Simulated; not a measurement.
# CsIO3, HSE06 with spin-orbit coupling: a self-consistent calculation at fixed positions

Program: an electronic-structure code (development build), plane waves with its own PAW datasets. The cell is strained, with displaced atoms. It was generated, and needn't be a real material.

## Input

Lengths are in Å, energies in eV and positions fractional. Keys for the starting density, mixing and convergence are left out.

```yaml
crystal:
  lattice:
    - [3.399591, 2.04324, 2.689937]
    - [-3.324515, 1.908369, 2.693357]
    - [-0.079264, -3.697495, 2.511905]
  atoms:
    - { symbol: Cs, position: [0.302359, 0.31897, 0.340006] }
    - { symbol: I, position: [0.792172, 0.811878, 0.800271] }
    - { symbol: O, position: [0.861272, 0.439516, 0.793314] }
    - { symbol: O, position: [0.82353, 0.849954, 0.406921] }
    - { symbol: O, position: [0.389931, 0.834577, 0.786532] }
kpoints:
  mp_grid: { grid: [2, 2, 2], shift: [0, 0, 0] }
magnetization:
  noncollinear: true
  spin_orbit: true
scf:
  occupations: { method: fermi_dirac }
hamiltonian:
  pseudopotentials: { kind: paw_fr }
  xc: hse06
basis:
  ecutwfc: 420
```

## Result

The hybrid ran on the mesh above. Its free energy and density were then corrected to a 4×4×4 mesh, by adding the change that a PBE run showed between the two meshes.

- Free energy: -14887.2313 eV per cell, -2977.4463 eV per atom (its zero depends on the PAW datasets)
- Valence electrons: 44
- k-points at the start of the run: 8
- Spin: spinor wavefunctions, with every site's spin moment under 0.01 μB

Electrons near each atom are the smooth valence density's integral over a sphere (radii in Å: Cs 1.40, I 1.40, O 0.95). The spheres may overlap, only waves up to 11 Å⁻¹ are summed, and the values aren't ionic charges.

| Atom | Electrons |
|---|---|
| Cs 1 | 6.71 |
| I 2 | 15.97 |
| O 3 | 5.78 |
| O 4 | 5.79 |
| O 5 | 5.64 |

Long-wave Fourier components of the smooth valence density, as the integral over the cell of the density times exp(-iG·r), in electrons:

| h k l | d, Å | Re | Im |
|---|---|---|---|
| 1 0 0 | 4.786 | 3.33 | 12.8 |
| 0 1 0 | 4.685 | 3.50 | 14.0 |
| 0 0 1 | 4.465 | -0.73 | 15.0 |
| 1 -1 0 | 3.360 | 10.2 | 1.91 |
| 1 0 -1 | 3.349 | 10.6 | -0.07 |
| 1 1 0 | 3.336 | -14.0 | 3.96 |
| 0 1 -1 | 3.235 | 11.0 | 0.41 |
| 0 1 1 | 3.229 | -12.9 | 3.43 |
| 1 0 1 | 3.187 | -10.7 | 3.27 |
| 1 -1 -1 | 2.729 | -3.88 | 2.64 |
| 1 1 -1 | 2.720 | -5.94 | 0.66 |
| 1 -1 1 | 2.642 | -3.62 | -3.53 |
| 1 1 1 | 2.628 | 5.89 | -8.96 |
| 2 0 0 | 2.393 | -10.3 | 15.6 |

This state isn't known to be the ground state.
